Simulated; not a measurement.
# Ru3SbSe4, PBE: a self-consistent calculation at fixed positions

Program: an electronic-structure code (development build), plane waves with its own PAW datasets. The cell is a known structure type with other elements put in, at an estimated volume. It was generated, and needn't be a real material.

## Input

Lengths are in Å, energies in eV and positions fractional. Keys for the starting density, mixing and convergence are left out.

```yaml
crystal:
  lattice:
    - [0.0, 5.770403, 0.0]
    - [5.770403, 0.0, 0.0]
    - [2.885202, 2.885202, -5.749099]
  atoms:
    - { symbol: Ru, position: [0.5, 0.5, 0.0] }
    - { symbol: Sb, position: [0.0, 0.0, 0.0] }
    - { symbol: Se, position: [0.61081, 0.61081, 0.26258] }
    - { symbol: Se, position: [0.38919, 0.87339, 0.73742] }
    - { symbol: Se, position: [0.12661, 0.12661, 0.26258] }
    - { symbol: Se, position: [0.87339, 0.38919, 0.73742] }
    - { symbol: Ru, position: [0.75, 0.25, 0.5] }
    - { symbol: Ru, position: [0.25, 0.75, 0.5] }
kpoints:
  mp_grid: { grid: [4, 4, 3], shift: [0.5, 0.5, 0.5] }
magnetization:
  spin_polarized: false
scf:
  occupations: { method: fermi_dirac, width: 0.0698 }
  lower_state_search: "off"
hamiltonian:
  pseudopotentials: { kind: paw }
  xc: pbe
basis:
  ecutwfc: 420
```

## Result

- Free energy: -45994.2200 eV per cell, -5749.2775 eV per atom (its zero depends on the PAW datasets)
- Energy extrapolated to zero smearing: -45994.1658 eV per cell
- Valence electrons: 127
- k-points at the start of the run: 16
- Spin: not polarised

Electrons near each atom are the smooth valence density's integral over a sphere (radii in Å: Ru 1.40, Sb 1.40, Se 1.40). The spheres may overlap, only waves up to 11 Å⁻¹ are summed, and the values aren't ionic charges.

| Atom | Electrons |
|---|---|
| Ru 1 | 15.04 |
| Sb 2 | 13.15 |
| Se 3 | 15.21 |
| Se 4 | 15.21 |
| Se 5 | 15.21 |
| Se 6 | 15.21 |
| Ru 7 | 15.09 |
| Ru 8 | 15.09 |

Long-wave Fourier components of the smooth valence density, as its integral over the cell times exp(-iG·r), in electrons:

| h k l | d, Å | Re | Im |
|---|---|---|---|
| 0 0 1 | 5.749 | -5.73 | 0.00 |
| 0 1 0 | 5.157 | -3.11 | 0.00 |
| 0 1 1 | 5.157 | -3.11 | 0.00 |
| 1 0 0 | 5.157 | -3.11 | 0.00 |
| 1 0 1 | 5.157 | -3.11 | 0.00 |
| 1 1 1 | 4.080 | -1.07 | 0.00 |
| 1 -1 0 | 4.080 | -1.07 | 0.00 |
| 1 1 0 | 3.327 | 41.1 | -45.8 |
| 1 1 2 | 3.327 | 41.1 | 45.8 |
| 1 -1 1 | 3.327 | 41.1 | -45.8 |
| 1 -1 -1 | 3.327 | 41.1 | 45.8 |
| 0 1 -1 | 3.193 | 0.82 | 0.00 |
| 1 0 -1 | 3.193 | 0.82 | 0.00 |
| 0 1 2 | 3.193 | 0.82 | 0.00 |

This state isn't known to be the ground state.
